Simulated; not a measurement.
# As4Ge2, a composed functional: a self-consistent calculation at fixed positions

Program: an electronic-structure code (development build), plane waves with its own PAW datasets. The cell is a known structure type with other elements put in, at an estimated volume. It was generated, and needn't be a real material.

## Input

Lengths are in Å, energies in eV and positions fractional. Keys for the starting density, mixing and convergence are left out.

```yaml
crystal:
  lattice:
    - [3.863376, 0.0, 0.0]
    - [0.0, 3.863376, 0.0]
    - [0.0, 0.0, 7.912716]
  atoms:
    - { symbol: As, position: [0.0, 0.5, 0.33] }
    - { symbol: As, position: [0.5, 0.0, 0.67] }
    - { symbol: As, position: [0.0, 0.0, 0.0] }
    - { symbol: As, position: [0.5, 0.5, 0.0] }
    - { symbol: Ge, position: [0.0, 0.5, 0.735] }
    - { symbol: Ge, position: [0.5, 0.0, 0.265] }
kpoints:
  mp_grid: { grid: [5, 5, 3], shift: [0.0, 0.0, 0.5] }
magnetization:
  spin_polarized: false
scf:
  occupations: { method: fermi_dirac }
  lower_state_search: "off"
hamiltonian:
  pseudopotentials: { kind: paw }
  xc: { exchange: r2scan, correlation: pbe }
basis:
  ecutwfc: 500
```

## Result

- Free energy: -28056.5414 eV per cell, -4676.0902 eV per atom (its zero depends on the PAW datasets)
- Energy extrapolated to zero smearing: -28056.4807 eV per cell
- Valence electrons: 88
- k-points at the start of the run: 12
- Spin: not polarised

Electrons near each atom are the smooth valence density's integral over a sphere (radii in Å: As 1.40, Ge 1.40). The spheres may overlap, only waves up to 11 Å⁻¹ are summed, and the values aren't ionic charges.

| Atom | Electrons |
|---|---|
| As 1 | 13.82 |
| As 2 | 13.82 |
| As 3 | 14.00 |
| As 4 | 14.00 |
| Ge 5 | 12.73 |
| Ge 6 | 12.73 |

Long-wave Fourier components of the smooth valence density, as its integral over the cell times exp(-iG·r), in electrons:

| h k l | d, Å | Re | Im |
|---|---|---|---|
| 0 0 1 | 7.913 | 12.0 | 0.00 |
| 0 0 2 | 3.956 | -10.8 | 0.00 |
| 0 1 1 | 3.472 | 0.00 | -1.49 |
| 0 1 -1 | 3.472 | 0.00 | 1.49 |
| 1 0 1 | 3.472 | 0.00 | 1.49 |
| 1 0 -1 | 3.472 | 0.00 | -1.49 |
| 0 1 2 | 2.764 | 0.00 | -12.6 |
| 0 1 -2 | 2.764 | 0.00 | 12.6 |
| 1 0 2 | 2.764 | 0.00 | 12.6 |
| 1 0 -2 | 2.764 | 0.00 | -12.6 |
| 1 1 0 | 2.732 | -18.1 | 0.00 |
| 1 -1 0 | 2.732 | -18.1 | 0.00 |
| 0 0 3 | 2.638 | 41.5 | 0.00 |
| 1 1 1 | 2.582 | 28.2 | 0.00 |

This state isn't known to be the ground state.
